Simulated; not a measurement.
# PtAg3NBaTiO3, r2SCAN: a self-consistent calculation at fixed positions

Program: an electronic-structure code (development build), plane waves with its own PAW datasets. The cell is a stack of two films. It was generated, and needn't be a real material.

## Input

Lengths are in Å, energies in eV and positions fractional. Keys for the starting density, mixing and convergence are left out.

```yaml
crystal:
  lattice:
    - [4.33121, 0.038197, -0.01768]
    - [-0.032292, -4.292979, 0.012639]
    - [-0.037943, -0.027175, 9.164272]
  atoms:
    - { symbol: Pt, position: [0.019934, 0.712055, 0.396609] }
    - { symbol: Ag, position: [0.037313, 0.100158, 0.120276] }
    - { symbol: Ag, position: [0.567342, 0.160005, 0.384848] }
    - { symbol: Ag, position: [0.511927, 0.672218, 0.137975] }
    - { symbol: "N", position: [0.51864, 0.158287, 0.13007] }
    - { symbol: Ba, position: [0.676996, 0.802494, 0.857346] }
    - { symbol: Ti, position: [0.221571, 0.300361, 0.656511] }
    - { symbol: O, position: [0.225863, 0.810424, 0.657594] }
    - { symbol: O, position: [0.723013, 0.256024, 0.673179] }
    - { symbol: O, position: [0.262271, 0.287894, 0.863941] }
kpoints:
  mp_grid: { grid: [4, 4, 2], shift: [0.0, 0.5, 0.0] }
magnetization:
  spin_polarized: true
scf:
  occupations: { method: gaussian, width: 0.0168 }
hamiltonian:
  pseudopotentials: { kind: paw }
  xc: r2scan
basis:
  ecutwfc: 500
```

## Result

- Free energy: -45908.1579 eV per cell, -4590.8158 eV per atom (its zero depends on the PAW datasets)
- Energy extrapolated to zero smearing: -45908.1579 eV per cell
- Valence electrons: 120
- k-points at the start of the run: 16
- Spin: collinear
- Total spin moment of the cell: about 0.1 μB

Electrons near each atom are the smooth valence density's integral over a sphere (radii in Å: Pt 1.40, Ag 1.40, N 1.02, Ba 1.40, Ti 1.40, O 0.95). The spheres may overlap, only waves up to 11 Å⁻¹ are summed, and the values aren't ionic charges. The spin moments are the program's own, from other spheres that don't overlap.

| Atom | Electrons | Spin moment, μB |
|---|---|---|
| Pt 1 | 16.70 | -0.04 |
| Ag 2 | 18.12 | 0.01 |
| Ag 3 | 17.93 | 0.03 |
| Ag 4 | 18.22 | 0.01 |
| N 5 | 4.73 | 0.14 |
| Ba 6 | 7.43 | 0.00 |
| Ti 7 | 10.95 | 0.00 |
| O 8 | 5.58 | -0.02 |
| O 9 | 5.59 | 0.00 |
| O 10 | 5.60 | 0.00 |

Long-wave Fourier components of the smooth valence density, as its integral over the cell times exp(-iG·r), in electrons:

| h k l | d, Å | Re | Im |
|---|---|---|---|
| 0 0 1 | 9.164 | -1.79 | -21.3 |
| 0 0 2 | 4.582 | -7.01 | -12.6 |
| 1 0 0 | 4.331 | -6.13 | -6.29 |
| 0 1 0 | 4.293 | 12.0 | -7.02 |
| 1 0 -1 | 3.928 | -13.6 | -4.41 |
| 1 0 1 | 3.903 | 4.02 | 4.00 |
| 0 1 1 | 3.896 | 11.4 | -5.47 |
| 0 1 -1 | 3.878 | -5.41 | 10.9 |
| 1 0 -2 | 3.160 | 15.9 | 2.40 |
| 0 1 2 | 3.142 | -2.30 | 1.67 |
| 1 0 2 | 3.135 | -6.62 | 1.49 |
| 0 1 -2 | 3.123 | 5.89 | 4.29 |
| 1 -1 0 | 3.074 | 6.87 | -0.83 |
| 0 0 3 | 3.055 | -1.25 | -34.0 |

This state isn't known to be the ground state.
